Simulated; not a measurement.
# Cd2P8, LDA with spin-orbit coupling: a self-consistent calculation at fixed positions

Program: an electronic-structure code (development build), plane waves with its own PAW datasets. The cell is strained, with displaced atoms. It was generated, and needn't be a real material.

## Input

Lengths are in Å, energies in eV and positions fractional. Keys for the starting density, mixing and convergence are left out.

```yaml
crystal:
  lattice:
    - [5.171333, 0.149533, -0.089605]
    - [0.147263, 5.207755, 0.016684]
    - [1.108247, 0.060048, 7.281999]
  atoms:
    - { symbol: Cd, position: [0.003669, 0.00427, 0.01953] }
    - { symbol: Cd, position: [0.998237, 0.512255, 0.513627] }
    - { symbol: P, position: [0.269395, 0.284297, 0.749499] }
    - { symbol: P, position: [0.761248, 0.815236, 0.747161] }
    - { symbol: P, position: [0.739246, 0.699947, 0.250621] }
    - { symbol: P, position: [0.26894, 0.204312, 0.245402] }
    - { symbol: P, position: [0.413698, 0.896725, 0.395898] }
    - { symbol: P, position: [0.597429, 0.401836, 0.096941] }
    - { symbol: P, position: [0.597158, 0.103076, 0.589097] }
    - { symbol: P, position: [0.409881, 0.600343, 0.914946] }
kpoints:
  mp_grid: { grid: [4, 4, 3], shift: [0.5, 0.5, 0.5] }
magnetization:
  noncollinear: true
  spin_orbit: true
scf:
  occupations: { method: fermi_dirac }
hamiltonian:
  pseudopotentials: { kind: paw_fr }
  xc: lda
basis:
  ecutwfc: 420
```

## Result

- Free energy: -22048.4319 eV per cell, -2204.8432 eV per atom (its zero depends on the PAW datasets)
- Energy extrapolated to zero smearing: -22048.4207 eV per cell
- Valence electrons: 80
- k-points at the start of the run: 24
- Spin: spinor wavefunctions, with every site's spin moment under 0.01 μB

Electrons near each atom are the smooth valence density's integral over a sphere (radii in Å: Cd 1.40, P 1.39). The spheres may overlap, only waves up to 11 Å⁻¹ are summed, and the values aren't ionic charges.

| Atom | Electrons |
|---|---|
| Cd 1 | 18.80 |
| Cd 2 | 18.82 |
| P 3 | 4.72 |
| P 4 | 4.70 |
| P 5 | 4.88 |
| P 6 | 4.83 |
| P 7 | 5.08 |
| P 8 | 5.10 |
| P 9 | 5.06 |
| P 10 | 4.85 |

Long-wave Fourier components of the smooth valence density, as its integral over the cell times exp(-iG·r), in electrons:

| h k l | d, Å | Re | Im |
|---|---|---|---|
| 0 0 1 | 7.300 | 0.11 | -1.26 |
| 0 1 0 | 5.201 | 0.52 | 0.66 |
| 1 0 0 | 5.120 | 21.9 | 0.15 |
| 1 0 1 | 4.481 | -0.27 | -0.70 |
| 0 1 1 | 4.252 | 24.4 | -4.34 |
| 0 1 -1 | 4.220 | 24.0 | 1.11 |
| 1 0 -1 | 3.952 | -0.04 | -0.98 |
| 1 1 0 | 3.755 | -6.28 | 0.80 |
| 0 0 2 | 3.650 | 23.3 | -6.45 |
| 1 -1 0 | 3.552 | 6.09 | -1.63 |
| 1 1 1 | 3.488 | 28.7 | -4.85 |
| 1 -1 1 | 3.308 | 29.0 | -1.52 |
| 1 1 -1 | 3.207 | 37.3 | 0.85 |
| 1 0 2 | 3.178 | 29.1 | -5.93 |

This state isn't known to be the ground state.
